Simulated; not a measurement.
# ZrGe, PBE: a self-consistent calculation at fixed positions

Program: an electronic-structure code (development build), plane waves with its own PAW datasets. The cell is a known structure type with other elements put in, then strained and with its atoms displaced. It was generated, and needn't be a real material.

## Input

Lengths are in Å, energies in eV and positions fractional. Keys for the starting density, mixing and convergence are left out.

```yaml
crystal:
  lattice:
    - [-0.070049, 2.664012, 2.682338]
    - [2.662675, -0.059755, 2.672043]
    - [2.635108, 2.626151, -0.032188]
  atoms:
    - { symbol: Zr, position: [0.922799, 0.992688, 0.963775] }
    - { symbol: Ge, position: [0.414629, 0.546767, 0.573367] }
kpoints:
  mp_grid: { grid: [6, 6, 6], shift: [0.5, 0.0, 0.5] }
magnetization:
  spin_polarized: false
scf:
  occupations: { method: cold, width: 0.0122 }
  lower_state_search: "off"
hamiltonian:
  pseudopotentials: { kind: paw }
  xc: pbe
basis:
  ecutwfc: 420
```

## Result

- Free energy: -8478.8827 eV per cell, -4239.4413 eV per atom (its zero depends on the PAW datasets)
- Energy extrapolated to zero smearing: -8478.8827 eV per cell
- Valence electrons: 26
- k-points at the start of the run: 108
- Spin: not polarised

Electrons near each atom are the smooth valence density's integral over a sphere (radii in Å: Zr 1.40, Ge 1.40). The spheres may overlap, only waves up to 11 Å⁻¹ are summed, and the values aren't ionic charges.

| Atom | Electrons |
|---|---|
| Zr 1 | 10.29 |
| Ge 2 | 13.58 |

Long-wave Fourier components of the smooth valence density, as its integral over the cell times exp(-iG·r), in electrons:

| h k l | d, Å | Re | Im |
|---|---|---|---|
| 1 0 0 | 3.144 | -3.07 | -2.20 |
| 0 1 0 | 3.129 | -3.34 | 3.18 |
| 0 0 1 | 3.086 | -2.91 | 5.81 |
| 1 1 1 | 3.037 | -5.24 | 6.31 |
| 1 1 0 | 2.693 | 13.3 | 4.80 |
| 0 1 1 | 2.682 | 11.4 | -4.86 |
| 1 0 1 | 2.674 | 12.9 | 4.00 |
| 1 -1 0 | 1.929 | 7.32 | 6.41 |
| 1 0 -1 | 1.916 | 6.55 | 6.62 |
| 0 1 -1 | 1.905 | 9.69 | 0.65 |
| 2 1 1 | 1.889 | 7.51 | 4.84 |
| 1 2 1 | 1.885 | 7.97 | -1.40 |
| 1 1 2 | 1.860 | 6.83 | -2.07 |
| 1 -1 -1 | 1.640 | 0.25 | -5.35 |

This state isn't known to be the ground state.
